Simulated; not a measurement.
# H, r2SCAN: a self-consistent calculation at fixed positions

Program: an electronic-structure code (development build), plane waves with its own PAW datasets. The system is an isolated atom, molecule or cluster in a periodic box.

## Input

Lengths are in Å, energies in eV and positions fractional. Keys for the starting density, mixing and convergence are left out.

```yaml
crystal:
  lattice:
    - [11.333922, 0.0, 0.0]
    - [0.0, 8.967807, 0.0]
    - [0.0, 0.0, 9.407984]
  atoms:
    - { symbol: H, position: [0.590393, 0.428602, 0.808992] }
kpoints:
  mp_grid: { grid: [1, 1, 1], shift: [0.0, 0.0, 0.0] }
magnetization:
  spin_polarized: false
scf:
  occupations: { method: cold, width: 0.0469 }
  lower_state_search: "off"
hamiltonian:
  pseudopotentials: { kind: paw }
  xc: r2scan
basis:
  ecutwfc: 500
```

## Result

- Free energy: -12.3381 eV per cell, -12.3381 eV per atom (its zero depends on the PAW datasets)
- Energy extrapolated to zero smearing: -12.3330 eV per cell
- Valence electrons: 1
- k-points at the start of the run: 1
- Spin: not polarised

Electrons near each atom are the smooth valence density's integral over a sphere (radii in Å: H 0.66). The spheres may overlap, only waves up to 11 Å⁻¹ are summed, and the values aren't ionic charges.

| Atom | Electrons |
|---|---|
| H 1 | 0.41 |

Long-wave Fourier components of the smooth valence density, as its integral over the cell times exp(-iG·r), in electrons:

| h k l | d, Å | Re | Im |
|---|---|---|---|
| 1 0 0 | 11.334 | -0.80 | 0.51 |
| 0 0 1 | 9.408 | 0.34 | 0.87 |
| 0 1 0 | 8.968 | -0.83 | -0.40 |
| 1 0 1 | 7.239 | -0.71 | -0.52 |
| 1 0 -1 | 7.239 | 0.17 | 0.87 |
| 1 1 0 | 7.033 | 0.87 | -0.10 |
| 1 -1 0 | 7.033 | 0.46 | -0.75 |
| 0 1 1 | 6.491 | 0.07 | -0.86 |
| 0 1 -1 | 6.491 | -0.63 | 0.59 |
| 2 0 0 | 5.667 | 0.35 | -0.74 |
| 1 1 1 | 5.633 | 0.39 | 0.72 |
| 1 1 -1 | 5.633 | 0.20 | -0.79 |
| 1 -1 1 | 5.633 | 0.81 | 0.15 |
| 1 -1 -1 | 5.633 | -0.49 | -0.66 |

This state isn't known to be the ground state.
